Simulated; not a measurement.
# Ti10Sn4Cs2, PBE: a self-consistent calculation at fixed positions

Program: an electronic-structure code (development build), plane waves with its own PAW datasets. The cell is a known structure type with other elements put in, then strained and with its atoms displaced. It was generated, and needn't be a real material.

## Input

Lengths are in Å, energies in eV and positions fractional. Keys for the starting density, mixing and convergence are left out.

```yaml
crystal:
  lattice:
    - [-0.053587, 7.406293, 0.059049]
    - [7.552924, -0.053587, 0.07426]
    - [3.681894, 3.622461, -6.80912]
  atoms:
    - { symbol: Ti, position: [0.800696, 0.290912, 0.754365] }
    - { symbol: Ti, position: [0.275378, 0.460954, 0.763451] }
    - { symbol: Ti, position: [0.45207, 0.942396, 0.748433] }
    - { symbol: Ti, position: [0.956647, 0.766726, 0.766516] }
    - { symbol: Ti, position: [0.716872, 0.540685, 0.251195] }
    - { symbol: Ti, position: [0.205768, 0.695369, 0.255152] }
    - { symbol: Ti, position: [0.044301, 0.20759, 0.245436] }
    - { symbol: Ti, position: [0.53808, 0.039828, 0.25008] }
    - { symbol: Sn, position: [0.824154, 0.295522, 0.015292] }
    - { symbol: Sn, position: [0.313887, 0.185999, 0.996361] }
    - { symbol: Sn, position: [0.179207, 0.682208, 0.989035] }
    - { symbol: Sn, position: [0.678274, 0.819041, 0.997111] }
    - { symbol: Cs, position: [0.759169, 0.746539, 0.508456] }
    - { symbol: Cs, position: [0.245396, 0.257284, 0.498828] }
    - { symbol: Ti, position: [0.460567, 0.460145, 0.0369] }
    - { symbol: Ti, position: [0.006764, 0.013274, 0.986289] }
kpoints:
  mp_grid: { grid: [3, 3, 3], shift: [0.5, 0.5, 0.0] }
magnetization:
  spin_polarized: false
scf:
  occupations: { method: fermi_dirac }
  lower_state_search: "off"
hamiltonian:
  pseudopotentials: { kind: paw }
  xc: pbe
basis:
  ecutwfc: 420
```

## Result

- Free energy: -60417.9259 eV per cell, -3776.1204 eV per atom (its zero depends on the PAW datasets)
- Energy extrapolated to zero smearing: -60417.5277 eV per cell
- Valence electrons: 194
- k-points at the start of the run: 14
- Spin: not polarised

Electrons near each atom are the smooth valence density's integral over a sphere (radii in Å: Ti 1.40, Sn 1.40, Cs 1.40). The spheres may overlap, only waves up to 11 Å⁻¹ are summed, and the values aren't ionic charges.

| Atom | Electrons |
|---|---|
| Ti 1 | 10.79 |
| Ti 2 | 10.84 |
| Ti 3 | 10.81 |
| Ti 4 | 10.78 |
| Ti 5 | 10.69 |
| Ti 6 | 10.72 |
| Ti 7 | 10.87 |
| Ti 8 | 10.79 |
| Sn 9 | 12.84 |
| Sn 10 | 12.85 |
| Sn 11 | 12.81 |
| Sn 12 | 12.67 |
| Cs 13 | 6.74 |
| Cs 14 | 6.75 |
| Ti 15 | 10.90 |
| Ti 16 | 10.93 |

Long-wave Fourier components of the smooth valence density, as its integral over the cell times exp(-iG·r), in electrons:

| h k l | d, Å | Re | Im |
|---|---|---|---|
| 0 0 1 | 6.874 | 58.8 | -1.14 |
| 0 1 0 | 6.675 | -1.47 | -3.03 |
| 0 1 1 | 6.564 | -2.64 | -1.97 |
| 1 0 0 | 6.564 | 3.93 | -4.39 |
| 1 0 1 | 6.476 | 3.27 | 0.54 |
| 1 -1 0 | 5.326 | 1.97 | 4.13 |
| 1 1 1 | 5.249 | 5.37 | 2.34 |
| 1 1 0 | 4.223 | -2.23 | 3.03 |
| 1 -1 1 | 4.215 | 1.74 | 0.31 |
| 1 -1 -1 | 4.205 | 3.13 | 5.12 |
| 1 1 2 | 4.122 | -1.40 | 2.78 |
| 0 1 -1 | 3.953 | 4.96 | -5.44 |
| 1 0 -1 | 3.925 | 0.51 | -6.21 |
| 0 1 2 | 3.884 | -1.16 | -0.47 |

This state isn't known to be the ground state.
